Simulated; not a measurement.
# CrOCl4, PBE +U: a self-consistent calculation at fixed positions

Program: an electronic-structure code (development build), plane waves with its own PAW datasets. The cell is a known structure type with other elements put in, then strained and with its atoms displaced. It was generated, and needn't be a real material.

## Input

Lengths are in Å, energies in eV and positions fractional. Keys for the starting density, mixing and convergence are left out.

```yaml
crystal:
  lattice:
    - [-0.041423, -0.053947, 3.929464]
    - [4.180446, -4.256347, 1.978024]
    - [4.195697, 4.230176, -2.06595]
  atoms:
    - { symbol: Cr, position: [0.996946, 0.997704, 0.994202] }
    - { symbol: O, position: [0.546507, 0.994786, 0.008273] }
    - { symbol: Cl, position: [0.338597, 0.8059, 0.323597] }
    - { symbol: Cl, position: [0.14243, 0.672241, 0.8018] }
    - { symbol: Cl, position: [0.826509, 0.194248, 0.678769] }
    - { symbol: Cl, position: [0.015677, 0.330177, 0.184164] }
kpoints:
  mp_grid: { grid: [5, 3, 3], shift: [0.0, 0.0, 0.0] }
magnetization:
  spin_polarized: true
scf:
  occupations: { method: fermi_dirac }
hamiltonian:
  pseudopotentials: { kind: paw }
  xc: pbe
  hubbard:
    projectors: all-electron-ortho-atomic
    sites: [{ species: Cr, l: d, u_eff: 2.69 }]
basis:
  ecutwfc: 420
```

## Result

- Free energy: -8261.8402 eV per cell, -1376.9734 eV per atom (its zero depends on the PAW datasets)
- Energy extrapolated to zero smearing: -8261.7535 eV per cell
- Valence electrons: 48
- k-points at the start of the run: 23
- Spin: collinear
- Total spin moment of the cell: about 0.1 μB

Electrons near each atom are the smooth valence density's integral over a sphere (radii in Å: Cr 1.40, O 0.95, Cl 1.28). The spheres may overlap, only waves up to 11 Å⁻¹ are summed, and the values aren't ionic charges. The spin moments are the program's own, from other spheres that don't overlap.

| Atom | Electrons | Spin moment, μB |
|---|---|---|
| Cr 1 | 13.91 | 1.70 |
| O 2 | 5.47 | -0.64 |
| Cl 3 | 6.08 | -0.27 |
| Cl 4 | 6.09 | -0.26 |
| Cl 5 | 6.10 | -0.26 |
| Cl 6 | 6.08 | -0.28 |

Eigenvalues of the Hubbard occupation matrices (spin up; spin down):

- Cr 1 3d: 0.45 0.53 0.70 0.71 0.95; 0.12 0.17 0.17 0.30 0.37

Long-wave Fourier components of the smooth valence density, as its integral over the cell times exp(-iG·r), in electrons:

| h k l | d, Å | Re | Im |
|---|---|---|---|
| 0 1 0 | 5.961 | 16.2 | 0.41 |
| 0 0 1 | 5.922 | 16.8 | 0.37 |
| 0 1 -1 | 4.215 | 12.5 | -0.21 |
| 0 1 1 | 4.187 | 13.0 | 0.04 |
| 1 1 -1 | 3.598 | 11.5 | -2.72 |
| 1 0 -1 | 3.585 | 12.1 | -2.70 |
| 1 1 0 | 3.527 | 11.5 | -1.86 |
| 1 0 0 | 3.523 | 12.1 | -1.93 |
| 0 2 0 | 2.981 | 4.42 | 0.61 |
| 0 0 2 | 2.961 | 4.14 | -0.15 |
| 1 1 -2 | 2.761 | 3.71 | 0.40 |
| 1 0 -2 | 2.752 | -4.02 | 5.63 |
| 1 2 -1 | 2.742 | -4.46 | 6.20 |
| 1 -1 -1 | 2.725 | 3.83 | 1.49 |

This state isn't known to be the ground state.
